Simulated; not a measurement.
# Ni8Ga2Sr2, r2SCAN: a self-consistent calculation at fixed positions

Program: an electronic-structure code (development build), plane waves with its own PAW datasets. The cell is a known structure type with other elements put in, at an estimated volume. It was generated, and needn't be a real material.

## Input

Lengths are in Å, energies in eV and positions fractional. Keys for the starting density, mixing and convergence are left out.

```yaml
crystal:
  lattice:
    - [2.409778, 4.173855, 0.0]
    - [-2.409778, 4.173855, 0.0]
    - [0.0, 0.0, 7.43877]
  atoms:
    - { symbol: Ni, position: [0.3333, 0.3334, 0.0] }
    - { symbol: Ni, position: [0.6666, 0.6667, 0.0] }
    - { symbol: Ga, position: [0.3333, 0.3334, 0.5] }
    - { symbol: Ga, position: [0.6666, 0.6667, 0.5] }
    - { symbol: Sr, position: [0.0, 0.0, 0.0] }
    - { symbol: Ni, position: [0.5, 0.5, 0.29] }
    - { symbol: Ni, position: [0.5, 0.0, 0.29] }
    - { symbol: Ni, position: [0.0, 0.5, 0.29] }
    - { symbol: Ni, position: [0.0, 0.5, 0.71] }
    - { symbol: Ni, position: [0.5, 0.0, 0.71] }
    - { symbol: Ni, position: [0.5, 0.5, 0.71] }
    - { symbol: Sr, position: [0.0, 0.0, 0.5] }
kpoints:
  mp_grid: { grid: [4, 4, 3], shift: [0.0, 0.0, 0.5] }
magnetization:
  spin_polarized: false
scf:
  occupations: { method: fermi_dirac }
  lower_state_search: "off"
hamiltonian:
  pseudopotentials: { kind: paw }
  xc: r2scan
basis:
  ecutwfc: 500
```

## Result

- Free energy: -61448.2965 eV per cell, -5120.6914 eV per atom (its zero depends on the PAW datasets)
- Energy extrapolated to zero smearing: -61448.2115 eV per cell
- Valence electrons: 190
- k-points at the start of the run: 14
- Spin: not polarised

Electrons near each atom are the smooth valence density's integral over a sphere (radii in Å: Ni 1.38, Ga 1.40, Sr 1.40). The spheres may overlap, only waves up to 11 Å⁻¹ are summed, and the values aren't ionic charges.

| Atom | Electrons |
|---|---|
| Ni 1 | 17.79 |
| Ni 2 | 17.79 |
| Ga 3 | 14.16 |
| Ga 4 | 14.16 |
| Sr 5 | 8.29 |
| Ni 6 | 18.52 |
| Ni 7 | 18.51 |
| Ni 8 | 18.51 |
| Ni 9 | 18.51 |
| Ni 10 | 18.51 |
| Ni 11 | 18.52 |
| Sr 12 | 8.47 |

Long-wave Fourier components of the smooth valence density, as its integral over the cell times exp(-iG·r), in electrons:

| h k l | d, Å | Re | Im |
|---|---|---|---|
| 0 0 1 | 7.439 | -15.6 | 0.00 |
| 0 1 0 | 4.174 | -44.2 | 0.01 |
| 1 0 0 | 4.174 | -44.2 | -0.01 |
| 1 1 0 | 4.174 | -44.2 | 0.00 |
| 0 0 2 | 3.719 | -16.6 | 0.00 |
| 0 1 1 | 3.640 | 2.59 | 0.00 |
| 0 1 -1 | 3.640 | 2.59 | 0.00 |
| 1 0 1 | 3.640 | 2.59 | 0.00 |
| 1 0 -1 | 3.640 | 2.59 | 0.00 |
| 1 1 1 | 3.640 | 2.59 | 0.00 |
| 1 1 -1 | 3.640 | 2.59 | 0.00 |
| 0 1 2 | 2.777 | 9.60 | 0.01 |
| 0 1 -2 | 2.777 | 9.60 | 0.01 |
| 1 0 2 | 2.777 | 9.60 | -0.01 |

This state isn't known to be the ground state.
